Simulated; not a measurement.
# NaPb3, PBE: a self-consistent calculation at fixed positions

Program: an electronic-structure code (development build), plane waves with its own PAW datasets. The cell is disordered. It was generated, and needn't be a real material.

## Input

Lengths are in Å, energies in eV and positions fractional. Keys for the starting density, mixing and convergence are left out.

```yaml
crystal:
  lattice:
    - [4.714053, 0.838842, -1.268578]
    - [0.168428, 5.239263, -0.080755]
    - [0.268248, 0.720758, 4.847726]
  atoms:
    - { symbol: Na, position: [0.452339, 0.579127, 0.252254] }
    - { symbol: Pb, position: [0.55183, 0.038689, 0.800453] }
    - { symbol: Pb, position: [0.944448, 0.012251, 0.374167] }
    - { symbol: Pb, position: [0.986723, 0.434167, 0.773597] }
kpoints:
  mp_grid: { grid: [4, 4, 4], shift: [0.5, 0.0, 0.5] }
magnetization:
  spin_polarized: false
scf:
  occupations: { method: fermi_dirac }
  lower_state_search: "off"
hamiltonian:
  pseudopotentials: { kind: paw }
  xc: pbe
basis:
  ecutwfc: 420
```

## Result

- Free energy: -37205.5925 eV per cell, -9301.3981 eV per atom (its zero depends on the PAW datasets)
- Energy extrapolated to zero smearing: -37205.5588 eV per cell
- Valence electrons: 51
- k-points at the start of the run: 32
- Spin: not polarised

Electrons near each atom are the smooth valence density's integral over a sphere (radii in Å: Na 1.40, Pb 1.40). The spheres may overlap, only waves up to 11 Å⁻¹ are summed, and the values aren't ionic charges.

| Atom | Electrons |
|---|---|
| Na 1 | 8.26 |
| Pb 2 | 12.05 |
| Pb 3 | 12.05 |
| Pb 4 | 12.03 |

Long-wave Fourier components of the smooth valence density, as the integral over the cell of the density times exp(-iG·r), in electrons:

| h k l | d, Å | Re | Im |
|---|---|---|---|
| 0 1 0 | 5.053 | 4.61 | -4.13 |
| 0 0 1 | 4.757 | -2.72 | 5.32 |
| 1 0 0 | 4.742 | 3.12 | 5.63 |
| 1 1 0 | 3.947 | -0.06 | 1.68 |
| 0 1 1 | 3.814 | 3.86 | -0.88 |
| 1 0 -1 | 3.777 | -3.89 | -2.64 |
| 0 1 -1 | 3.195 | -11.9 | -1.15 |
| 1 -1 0 | 3.115 | -3.31 | 11.1 |
| 1 1 -1 | 3.095 | -8.23 | 24.0 |
| 1 0 1 | 3.054 | -9.13 | 0.95 |
| 1 1 1 | 2.983 | -8.26 | -24.6 |
| 1 -1 -1 | 2.960 | -12.0 | 21.6 |
| 0 2 0 | 2.526 | 18.9 | -4.41 |
| 1 2 0 | 2.483 | 0.70 | 14.1 |

This state isn't known to be the ground state.
